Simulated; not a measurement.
# SiCs2F6, r2SCAN: a self-consistent calculation at fixed positions

Program: an electronic-structure code (development build), plane waves with its own PAW datasets. The cell matches entry 1010285 of the Crystallography Open Database, at 1.036 times its volume per atom.

## Input

Lengths are in Å, energies in eV and positions fractional. Keys for the starting density, mixing and convergence are left out.

```yaml
crystal:
  lattice:
    - [0.0, 4.498398, 4.498398]
    - [4.498398, 0.0, 4.498398]
    - [4.498398, 4.498398, 0.0]
  atoms:
    - { symbol: Si, position: [0.0, 0.0, 0.0] }
    - { symbol: Cs, position: [0.25, 0.25, 0.25] }
    - { symbol: Cs, position: [0.75, 0.75, 0.75] }
    - { symbol: F, position: [0.79, 0.21, 0.21] }
    - { symbol: F, position: [0.21, 0.79, 0.21] }
    - { symbol: F, position: [0.21, 0.79, 0.79] }
    - { symbol: F, position: [0.79, 0.21, 0.79] }
    - { symbol: F, position: [0.21, 0.21, 0.79] }
    - { symbol: F, position: [0.79, 0.79, 0.21] }
kpoints:
  mp_grid: { grid: [4, 4, 4], shift: [0.0, 0.0, 0.0] }
magnetization:
  spin_polarized: false
scf:
  occupations: { method: cold, width: 0.0133 }
  lower_state_search: "off"
hamiltonian:
  pseudopotentials: { kind: paw }
  xc: r2scan
basis:
  ecutwfc: 500
```

## Result

- Free energy: -16880.7318 eV per cell, -1875.6369 eV per atom (its zero depends on the PAW datasets)
- Energy extrapolated to zero smearing: -16880.7318 eV per cell
- Valence electrons: 64
- k-points at the start of the run: 8
- Spin: not polarised

Electrons near each atom are the smooth valence density's integral over a sphere (radii in Å: Si 1.40, Cs 1.40, F 0.96). The spheres may overlap, only waves up to 11 Å⁻¹ are summed, and the values aren't ionic charges.

| Atom | Electrons |
|---|---|
| Si 1 | 4.38 |
| Cs 2 | 6.69 |
| Cs 3 | 6.69 |
| F 4 | 6.72 |
| F 5 | 6.72 |
| F 6 | 6.72 |
| F 7 | 6.72 |
| F 8 | 6.72 |
| F 9 | 6.72 |

Long-wave Fourier components of the smooth valence density, as its integral over the cell times exp(-iG·r), in electrons:

| h k l | d, Å | Re | Im |
|---|---|---|---|
| 0 0 1 | 5.194 | 11.9 | 0.00 |
| 0 1 0 | 5.194 | 11.9 | 0.00 |
| 1 0 0 | 5.194 | 11.9 | 0.00 |
| 1 1 1 | 5.194 | 11.9 | 0.00 |
| 0 1 1 | 4.498 | 5.55 | 0.00 |
| 1 0 1 | 4.498 | 5.55 | 0.00 |
| 1 1 0 | 4.498 | 5.55 | 0.00 |
| 1 1 2 | 3.181 | -0.95 | 0.00 |
| 1 -1 0 | 3.181 | -0.95 | 0.00 |
| 0 1 -1 | 3.181 | -0.95 | 0.00 |
| 1 0 -1 | 3.181 | -0.95 | 0.00 |
| 1 2 1 | 3.181 | -0.95 | 0.00 |
| 2 1 1 | 3.181 | -0.95 | 0.00 |
| 0 1 2 | 2.713 | -1.46 | 0.00 |

This state isn't known to be the ground state.
